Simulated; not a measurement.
# Ta2O7SrLi2, r2SCAN: a self-consistent calculation at fixed positions

Program: an electronic-structure code (development build), plane waves with its own PAW datasets. The cell is a slab in vacuum. It was generated, and needn't be a real material.

## Input

Lengths are in Å, energies in eV and positions fractional. Keys for the starting density, mixing and convergence are left out.

```yaml
crystal:
  lattice:
    - [13.102606, 0.0, 0.0]
    - [0.823272, -3.834338, 0.0]
    - [0.0, 0.0, 10.328664]
  atoms:
    - { symbol: Ta, position: [0.032367, 0.47332, 0.224746] }
    - { symbol: Ta, position: [0.614759, 0.664998, 0.180743] }
    - { symbol: O, position: [0.338836, 0.325947, 0.086518] }
    - { symbol: O, position: [0.50829, 0.711738, 0.053132] }
    - { symbol: O, position: [0.721535, 0.694004, 0.070586] }
    - { symbol: O, position: [0.611062, 0.229892, 0.229318] }
    - { symbol: O, position: [0.134705, 0.422068, 0.082552] }
    - { symbol: O, position: [0.02185, 0.999518, 0.204813] }
    - { symbol: Sr, position: [0.840527, 0.094461, 0.22533] }
    - { symbol: O, position: [0.906746, 0.590243, 0.078095] }
    - { symbol: Li, position: [0.375074, 0.793864, 0.133776] }
    - { symbol: Li, position: [0.47098, 0.26369, 0.009228] }
kpoints:
  mp_grid: { grid: [2, 5, 1], shift: [0.5, 0.5, 0.0] }
magnetization:
  spin_polarized: false
scf:
  occupations: { method: gaussian, width: 0.0657 }
  lower_state_search: "off"
hamiltonian:
  pseudopotentials: { kind: paw }
  xc: r2scan
basis:
  ecutwfc: 500
```

## Result

- Free energy: -27833.4986 eV per cell, -2319.4582 eV per atom (its zero depends on the PAW datasets)
- Energy extrapolated to zero smearing: -27833.4971 eV per cell
- Valence electrons: 84
- k-points at the start of the run: 5
- Spin: not polarised

Electrons near each atom are the smooth valence density's integral over a sphere (radii in Å: Ta 1.40, O 0.95, Sr 1.40, Li 1.40). The spheres may overlap, only waves up to 11 Å⁻¹ are summed, and the values aren't ionic charges.

| Atom | Electrons |
|---|---|
| Ta 1 | 11.42 |
| Ta 2 | 12.14 |
| O 3 | 5.45 |
| O 4 | 5.71 |
| O 5 | 5.65 |
| O 6 | 5.82 |
| O 7 | 5.41 |
| O 8 | 5.81 |
| Sr 9 | 8.11 |
| O 10 | 5.47 |
| Li 11 | 3.15 |
| Li 12 | 3.19 |

Long-wave Fourier components of the smooth valence density, as its integral over the cell times exp(-iG·r), in electrons:

| h k l | d, Å | Re | Im |
|---|---|---|---|
| 1 0 0 | 12.811 | 3.28 | 13.8 |
| 0 0 1 | 10.329 | 42.4 | -58.5 |
| 1 0 1 | 8.041 | 7.22 | -4.90 |
| 1 0 -1 | 8.041 | -17.7 | 10.2 |
| 2 0 0 | 6.405 | 15.9 | -8.88 |
| 2 0 1 | 5.444 | -4.87 | -13.1 |
| 2 0 -1 | 5.444 | 14.8 | 11.8 |
| 0 0 2 | 5.164 | -13.8 | -42.2 |
| 1 0 2 | 4.790 | -8.34 | -8.41 |
| 1 0 -2 | 4.790 | -16.2 | -11.1 |
| 3 0 0 | 4.270 | 10.7 | 1.07 |
| 2 0 2 | 4.020 | -11.5 | 6.28 |
| 2 0 -2 | 4.020 | -4.28 | 14.6 |
| 3 0 1 | 3.946 | 3.30 | -14.5 |

This state isn't known to be the ground state.
